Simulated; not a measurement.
# C2Cl2Se4Pb2, a composed functional: a self-consistent calculation at fixed positions

Program: an electronic-structure code (development build), plane waves with its own PAW datasets. The cell is disordered. It was generated, and needn't be a real material.

## Input

Lengths are in Å, energies in eV and positions fractional. Keys for the starting density, mixing and convergence are left out.

```yaml
crystal:
  lattice:
    - [7.116193, 0.342411, 0.495578]
    - [-0.891563, 5.531726, 1.021549]
    - [0.784574, 0.824239, 6.304301]
  atoms:
    - { symbol: C, position: [0.123527, 0.113706, 0.7696] }
    - { symbol: C, position: [0.668015, 0.444738, 0.296471] }
    - { symbol: Cl, position: [0.2203, 0.852354, 0.104824] }
    - { symbol: Cl, position: [0.642417, 0.014798, 0.093854] }
    - { symbol: Se, position: [0.834043, 0.513354, 0.636358] }
    - { symbol: Se, position: [0.491359, 0.555952, 0.968601] }
    - { symbol: Se, position: [0.291961, 0.151805, 0.364241] }
    - { symbol: Se, position: [0.571483, 0.060493, 0.659147] }
    - { symbol: Pb, position: [0.354103, 0.608931, 0.528619] }
    - { symbol: Pb, position: [0.023098, 0.390428, 0.056462] }
kpoints:
  mp_grid: { grid: [3, 4, 3], shift: [0.5, 0.5, 0.0] }
magnetization:
  spin_polarized: false
scf:
  occupations: { method: cold, width: 0.2706 }
  lower_state_search: "off"
hamiltonian:
  pseudopotentials: { kind: paw }
  xc: { exchange: r2scan, correlation: pbe }
basis:
  ecutwfc: 500
```

## Result

- Free energy: -48406.6539 eV per cell, -4840.6654 eV per atom (its zero depends on the PAW datasets)
- Energy extrapolated to zero smearing: -48406.6435 eV per cell
- Valence electrons: 114
- k-points at the start of the run: 18
- Spin: not polarised

Electrons near each atom are the smooth valence density's integral over a sphere (radii in Å: C 1.06, Cl 1.28, Se 1.40, Pb 1.40). The spheres may overlap, only waves up to 11 Å⁻¹ are summed, and the values aren't ionic charges.

| Atom | Electrons |
|---|---|
| C 1 | 2.98 |
| C 2 | 3.02 |
| Cl 3 | 6.18 |
| Cl 4 | 6.17 |
| Se 5 | 14.67 |
| Se 6 | 14.70 |
| Se 7 | 14.76 |
| Se 8 | 14.61 |
| Pb 9 | 11.79 |
| Pb 10 | 11.76 |

Long-wave Fourier components of the smooth valence density, as its integral over the cell times exp(-iG·r), in electrons:

| h k l | d, Å | Re | Im |
|---|---|---|---|
| 1 0 0 | 6.910 | -21.6 | -7.68 |
| 0 0 1 | 5.974 | -4.01 | 6.15 |
| 0 1 0 | 5.392 | -14.5 | -9.88 |
| 1 0 1 | 5.157 | -12.6 | -2.69 |
| 0 1 1 | 4.809 | -12.8 | -2.45 |
| 1 -1 0 | 4.630 | -9.04 | -1.57 |
| 1 0 -1 | 4.072 | 22.5 | 6.34 |
| 1 1 1 | 4.031 | 10.3 | -3.71 |
| 1 1 0 | 3.951 | -10.5 | -14.3 |
| 1 -1 -1 | 3.868 | 7.96 | 26.2 |
| 0 1 -1 | 3.501 | -1.66 | 9.66 |
| 1 -1 1 | 3.482 | 3.55 | 5.63 |
| 2 0 0 | 3.455 | 2.86 | 3.82 |
| 2 0 1 | 3.351 | 22.9 | -5.98 |

This state isn't known to be the ground state.
